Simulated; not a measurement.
# Sn2O4, PBE: a self-consistent calculation at fixed positions

Program: an electronic-structure code (development build), plane waves with its own PAW datasets. The cell is strained, with displaced atoms. It was generated, and needn't be a real material.

## Input

Lengths are in Å, energies in eV and positions fractional. Keys for the starting density, mixing and convergence are left out.

```yaml
crystal:
  lattice:
    - [4.779709, 0.044493, 0.043127]
    - [0.044493, 4.804314, 0.003801]
    - [0.029146, 0.002569, 3.269521]
  atoms:
    - { symbol: Sn, position: [0.018516, 0.969977, 0.974806] }
    - { symbol: Sn, position: [0.46451, 0.553977, 0.521686] }
    - { symbol: O, position: [0.301984, 0.331781, 0.98126] }
    - { symbol: O, position: [0.208446, 0.82845, 0.477851] }
    - { symbol: O, position: [0.681931, 0.696627, 0.999963] }
    - { symbol: O, position: [0.837225, 0.227118, 0.501819] }
kpoints:
  mp_grid: { grid: [4, 4, 6], shift: [0.0, 0.0, 0.0] }
magnetization:
  spin_polarized: false
scf:
  occupations: { method: fermi_dirac, width: 0.0223 }
  lower_state_search: "off"
hamiltonian:
  pseudopotentials: { kind: paw }
  xc: pbe
basis:
  ecutwfc: 420
```

## Result

- Free energy: -14315.7440 eV per cell, -2385.9573 eV per atom (its zero depends on the PAW datasets)
- Energy extrapolated to zero smearing: -14315.7440 eV per cell
- Valence electrons: 52
- k-points at the start of the run: 52
- Spin: not polarised

Electrons near each atom are the smooth valence density's integral over a sphere (radii in Å: Sn 1.40, O 0.95). The spheres may overlap, only waves up to 11 Å⁻¹ are summed, and the values aren't ionic charges.

| Atom | Electrons |
|---|---|
| Sn 1 | 12.56 |
| Sn 2 | 13.01 |
| O 3 | 5.70 |
| O 4 | 5.97 |
| O 5 | 5.75 |
| O 6 | 5.59 |

Long-wave Fourier components of the smooth valence density, as its integral over the cell times exp(-iG·r), in electrons:

| h k l | d, Å | Re | Im |
|---|---|---|---|
| 0 1 0 | 4.804 | -0.73 | 5.18 |
| 1 0 0 | 4.779 | 0.42 | -4.31 |
| 1 1 0 | 3.420 | 20.0 | -3.11 |
| 1 -1 0 | 3.357 | 18.0 | 3.22 |
| 0 0 1 | 3.269 | 0.00 | 2.47 |
| 1 0 1 | 2.721 | 8.26 | 1.07 |
| 0 1 1 | 2.704 | 8.45 | -0.61 |
| 0 1 -1 | 2.701 | 7.54 | 0.03 |
| 1 0 -1 | 2.676 | 7.71 | 1.27 |
| 0 2 0 | 2.402 | 0.77 | 1.27 |
| 2 0 0 | 2.389 | 2.00 | 2.15 |
| 1 1 1 | 2.380 | -12.7 | 4.85 |
| 1 -1 1 | 2.356 | 12.9 | -1.62 |
| 1 1 -1 | 2.347 | -11.7 | 2.53 |

This state isn't known to be the ground state.
